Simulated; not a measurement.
# PbNi3F6Ga3, r2SCAN: a self-consistent calculation at fixed positions

Program: an electronic-structure code (development build), plane waves with its own PAW datasets. The cell is a stack of two films. It was generated, and needn't be a real material.

## Input

Lengths are in Å, energies in eV and positions fractional. Keys for the starting density, mixing and convergence are left out.

```yaml
crystal:
  lattice:
    - [5.203284, 0.051583, -0.059893]
    - [0.045743, 4.671541, 0.040737]
    - [-0.088196, 0.067646, 7.576678]
  atoms:
    - { symbol: Pb, position: [0.851397, 0.221452, 0.176429] }
    - { symbol: Ni, position: [0.325712, 0.720748, 0.177317] }
    - { symbol: F, position: [0.177212, 0.032263, 0.108197] }
    - { symbol: F, position: [0.040101, 0.571755, 0.265522] }
    - { symbol: F, position: [0.844647, 0.076026, 0.4916] }
    - { symbol: F, position: [0.507905, 0.434446, 0.260909] }
    - { symbol: F, position: [0.645696, 0.912185, 0.096192] }
    - { symbol: F, position: [0.316412, 0.861146, 0.464049] }
    - { symbol: Ni, position: [0.223376, 0.06928, 0.915928] }
    - { symbol: Ni, position: [0.925403, 0.043984, 0.672898] }
    - { symbol: Ga, position: [0.047211, 0.542592, 0.793762] }
    - { symbol: Ga, position: [0.67286, 0.057341, 0.919892] }
    - { symbol: Ga, position: [0.417391, 0.058834, 0.661079] }
kpoints:
  mp_grid: { grid: [4, 4, 3], shift: [0.0, 0.0, 0.0] }
magnetization:
  spin_polarized: false
scf:
  occupations: { method: fermi_dirac }
  lower_state_search: "off"
hamiltonian:
  pseudopotentials: { kind: paw }
  xc: r2scan
basis:
  ecutwfc: 500
```

## Result

- Free energy: -45670.3043 eV per cell, -3513.1003 eV per atom (its zero depends on the PAW datasets)
- Energy extrapolated to zero smearing: -45670.2366 eV per cell
- Valence electrons: 149
- k-points at the start of the run: 26
- Spin: not polarised

Electrons near each atom are the smooth valence density's integral over a sphere (radii in Å: Pb 1.40, Ni 1.38, F 0.96, Ga 1.40). The spheres may overlap, only waves up to 11 Å⁻¹ are summed, and the values aren't ionic charges.

| Atom | Electrons |
|---|---|
| Pb 1 | 12.69 |
| Ni 2 | 19.14 |
| F 3 | 7.30 |
| F 4 | 6.83 |
| F 5 | 7.20 |
| F 6 | 6.84 |
| F 7 | 7.17 |
| F 8 | 6.73 |
| Ni 9 | 19.80 |
| Ni 10 | 20.01 |
| Ga 11 | 11.84 |
| Ga 12 | 14.47 |
| Ga 13 | 12.43 |

Long-wave Fourier components of the smooth valence density, as its integral over the cell times exp(-iG·r), in electrons:

| h k l | d, Å | Re | Im |
|---|---|---|---|
| 0 0 1 | 7.574 | 23.6 | 1.82 |
| 1 0 0 | 5.202 | 11.8 | -15.7 |
| 0 1 0 | 4.670 | 48.0 | -6.44 |
| 1 0 -1 | 4.335 | 0.08 | -23.9 |
| 1 0 1 | 4.242 | -7.36 | 6.66 |
| 0 1 1 | 4.008 | 22.3 | 25.5 |
| 0 1 -1 | 3.944 | -10.6 | -29.6 |
| 0 0 2 | 3.787 | -20.6 | -19.1 |
| 1 1 0 | 3.510 | 17.7 | -5.86 |
| 1 -1 0 | 3.441 | -23.9 | 13.6 |
| 1 1 -1 | 3.188 | -1.17 | 17.0 |
| 1 1 1 | 3.182 | -17.1 | -30.4 |
| 1 -1 -1 | 3.167 | -13.7 | -11.6 |
| 1 -1 1 | 3.099 | 5.87 | 8.93 |

This state isn't known to be the ground state.
